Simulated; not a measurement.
# ScO2Cu, CAM-B3LYP: a self-consistent calculation at fixed positions

Program: an electronic-structure code (development build), plane waves with its own PAW datasets. The cell matches entry 1539824 of the Crystallography Open Database, at 0.989 times its volume per atom.

## Input

Lengths are in Å, energies in eV and positions fractional. Keys for the starting density, mixing and convergence are left out.

```yaml
crystal:
  lattice:
    - [1.6017206, 0.92474894, 5.67496756]
    - [-1.6017206, 0.92474894, 5.67496756]
    - [0.0, -1.84950784, 5.67496756]
  atoms:
    - { symbol: Sc, position: [0.5, 0.5, 0.5], spin: 0.0 }
    - { symbol: O, position: [0.1052, 0.1052, 0.1052], spin: 0.0 }
    - { symbol: O, position: [0.8948, 0.8948, 0.8948], spin: 0.0 }
    - { symbol: Cu, position: [0.0, 0.0, 0.0], spin: 1.0 }
kpoints:
  mp_grid: { grid: [4, 4, 4], shift: [0, 0, 0] }
magnetization:
  spin_polarized: true
scf:
  occupations: { method: fermi_dirac }
hamiltonian:
  pseudopotentials: { kind: paw }
  xc: cam_b3lyp
basis:
  ecutwfc: 420
```

## Result

The hybrid ran on the mesh above. Its free energy and density were then corrected to a 7×7×7 mesh, by adding the change that a BLYP run showed between the two meshes.

- Free energy: -9919.3883 eV per cell, -2479.8471 eV per atom (its zero depends on the PAW datasets)
- Valence electrons: 42
- k-points at the start of the run: 13
- Spin: collinear, with every site's spin moment under 0.01 μB

Electrons near each atom are the smooth valence density's integral over a sphere (radii in Å: Sc 1.40, O 0.95, Cu 1.40). The spheres may overlap, only waves up to 11 Å⁻¹ are summed, and the values aren't ionic charges.

| Atom | Electrons |
|---|---|
| Sc 1 | 9.86 |
| O 2 | 5.84 |
| O 3 | 5.84 |
| Cu 4 | 19.25 |

Long-wave Fourier components of the smooth valence density, as its integral over the cell times exp(-iG·r), in electrons:

| h k l | d, Å | Re | Im |
|---|---|---|---|
| 1 1 1 | 5.675 | 3.96 | 0.00 |
| 2 2 2 | 2.837 | 14.3 | 0.00 |
| 0 0 1 | 2.738 | 15.0 | 0.00 |
| 1 0 0 | 2.738 | 15.0 | 0.00 |
| 0 1 0 | 2.738 | 15.0 | 0.00 |
| 1 0 1 | 2.638 | 21.3 | 0.00 |
| 0 1 1 | 2.638 | 21.3 | 0.00 |
| 1 1 0 | 2.638 | 21.3 | 0.00 |
| 1 1 2 | 2.324 | 11.1 | 0.00 |
| 2 1 1 | 2.324 | 11.1 | 0.00 |
| 1 2 1 | 2.324 | 11.1 | 0.00 |
| 2 1 2 | 2.151 | 0.95 | 0.00 |
| 1 2 2 | 2.151 | 0.95 | 0.00 |
| 2 2 1 | 2.151 | 0.95 | 0.00 |

This state isn't known to be the ground state.
